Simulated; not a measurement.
# WCl6, a composed functional: a self-consistent calculation at fixed positions

Program: an electronic-structure code (development build), plane waves with its own PAW datasets. The cell matches entry 1537510 of the Crystallography Open Database, at 0.971 times its volume per atom.

## Input

Lengths are in Å, energies in eV and positions fractional. Keys for the starting density, mixing and convergence are left out.

```yaml
crystal:
  lattice:
    - [3.014634, 5.221497, 0.0]
    - [-3.014634, 5.221497, 0.0]
    - [-3.014634, 1.740496, 5.506362]
  atoms:
    - { symbol: W, position: [0.0, 0.0, 0.0] }
    - { symbol: Cl, position: [0.375, 0.84, 0.24] }
    - { symbol: Cl, position: [0.785, 0.135, 0.24] }
    - { symbol: Cl, position: [0.08, 0.545, 0.24] }
    - { symbol: Cl, position: [0.625, 0.16, 0.76] }
    - { symbol: Cl, position: [0.215, 0.865, 0.76] }
    - { symbol: Cl, position: [0.92, 0.455, 0.76] }
kpoints:
  mp_grid: { grid: [2, 3, 2], shift: [0, 0, 0] }
magnetization:
  spin_polarized: false
scf:
  occupations: { method: fermi_dirac }
hamiltonian:
  pseudopotentials: { kind: paw }
  xc: { preset: r2scan0, exx: 0.263 }
basis:
  ecutwfc: 500
```

## Result

The hybrid ran on the mesh above. Its free energy and density were then corrected to a 4×4×3 mesh, by adding the change that an r2SCAN run showed between the two meshes.

- Free energy: -16899.2970 eV per cell, -2414.1853 eV per atom (its zero depends on the PAW datasets)
- Valence electrons: 56
- k-points at the start of the run: 8
- Spin: not polarised

Electrons near each atom are the smooth valence density's integral over a sphere (radii in Å: W 1.40, Cl 1.28). The spheres may overlap, only waves up to 11 Å⁻¹ are summed, and the values aren't ionic charges.

| Atom | Electrons |
|---|---|
| W 1 | 12.87 |
| Cl 2 | 6.33 |
| Cl 3 | 6.33 |
| Cl 4 | 6.33 |
| Cl 5 | 6.33 |
| Cl 6 | 6.33 |
| Cl 7 | 6.33 |

Long-wave Fourier components of the smooth valence density, as its integral over the cell times exp(-iG·r), in electrons:

| h k l | d, Å | Re | Im |
|---|---|---|---|
| 0 0 1 | 5.506 | 13.2 | 0.00 |
| 0 1 1 | 4.979 | 14.7 | 0.00 |
| 1 0 0 | 4.979 | 14.7 | 0.00 |
| 1 1 0 | 4.979 | 14.7 | 0.00 |
| 1 1 1 | 4.413 | 12.2 | 0.00 |
| 0 1 0 | 4.413 | 12.2 | 0.00 |
| 1 0 -1 | 4.413 | 12.2 | 0.00 |
| 1 0 1 | 3.239 | 6.11 | 0.00 |
| 1 1 -1 | 3.239 | 6.11 | 0.00 |
| 0 1 2 | 3.239 | 6.11 | 0.00 |
| 1 2 1 | 3.015 | -2.65 | 0.00 |
| 2 1 0 | 3.015 | -2.65 | 0.00 |
| 1 -1 -1 | 3.015 | -2.65 | 0.00 |
| 0 1 -1 | 2.792 | 4.15 | 0.00 |

This state isn't known to be the ground state.
